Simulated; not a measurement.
# CsCrP2S7, r2SCAN: a self-consistent calculation at fixed positions

Program: an electronic-structure code (development build), plane waves with its own PAW datasets. The cell is a slab in vacuum. It was generated, and needn't be a real material.

## Input

Lengths are in Å, energies in eV and positions fractional. Keys for the starting density, mixing and convergence are left out.

```yaml
crystal:
  lattice:
    - [6.612848, 0.0, 0.0]
    - [-0.671685, 6.542253, 0.0]
    - [0.0, 0.0, 22.27828667]
  atoms:
    - { symbol: Cs, position: [0.987194, 0.192297, 0.61846258] }
    - { symbol: Cr, position: [0.526614, 0.550151, 0.4652104] }
    - { symbol: P, position: [0.985102, 0.721792, 0.48716016] }
    - { symbol: P, position: [0.369788, 0.092901, 0.44299138] }
    - { symbol: S, position: [0.743051, 0.703307, 0.55112334] }
    - { symbol: S, position: [0.370541, 0.339235, 0.38153742] }
    - { symbol: S, position: [0.863782, 0.544467, 0.41103094] }
    - { symbol: S, position: [0.526547, 0.215333, 0.51416931] }
    - { symbol: S, position: [0.24194, 0.6126, 0.53427661] }
    - { symbol: S, position: [0.461052, 0.846562, 0.39750656] }
    - { symbol: S, position: [0.046765, 0.029758, 0.46539572] }
kpoints:
  mp_grid: { grid: [3, 3, 1], shift: [0.0, 0.5, 0.0] }
magnetization:
  spin_polarized: false
scf:
  occupations: { method: fermi_dirac, width: 0.0889 }
  lower_state_search: "off"
hamiltonian:
  pseudopotentials: { kind: paw }
  xc: r2scan
efield:
  axis: 3
  dipole_correction: true
  amplitude: 0.104
basis:
  ecutwfc: 500
```

## Result

- Free energy: -16931.7410 eV per cell, -1539.2492 eV per atom (its zero depends on the PAW datasets)
- Energy extrapolated to zero smearing: -16931.6186 eV per cell
- Valence electrons: 75
- k-points at the start of the run: 5
- Spin: not polarised

Electrons near each atom are the smooth valence density's integral over a sphere (radii in Å: Cs 1.40, Cr 1.40, P 1.39, S 1.32). The spheres may overlap, only waves up to 11 Å⁻¹ are summed, and the values aren't ionic charges.

| Atom | Electrons |
|---|---|
| Cs 1 | 6.66 |
| Cr 2 | 13.10 |
| P 3 | 5.08 |
| P 4 | 5.32 |
| S 5 | 5.35 |
| S 6 | 5.30 |
| S 7 | 5.24 |
| S 8 | 5.47 |
| S 9 | 5.32 |
| S 10 | 5.37 |
| S 11 | 5.47 |

Long-wave Fourier components of the smooth valence density, as its integral over the cell times exp(-iG·r), in electrons:

| h k l | d, Å | Re | Im |
|---|---|---|---|
| 0 0 1 | 22.278 | -66.7 | -7.72 |
| 0 0 2 | 11.139 | 46.0 | 13.2 |
| 0 0 3 | 7.426 | -22.7 | -15.0 |
| 1 0 0 | 6.578 | -9.66 | -1.48 |
| 0 1 0 | 6.542 | -11.0 | 2.88 |
| 1 0 1 | 6.309 | 6.73 | 10.7 |
| 1 0 -1 | 6.309 | 12.6 | -8.80 |
| 0 1 1 | 6.277 | 13.4 | -0.88 |
| 0 1 -1 | 6.277 | 7.69 | -7.74 |
| 1 0 2 | 5.664 | -5.21 | -14.2 |
| 1 0 -2 | 5.664 | -13.6 | 14.7 |
| 0 1 2 | 5.641 | -13.3 | 2.21 |
| 0 1 -2 | 5.641 | -5.45 | 12.4 |
| 0 0 4 | 5.570 | 5.77 | 13.4 |

This state isn't known to be the ground state.
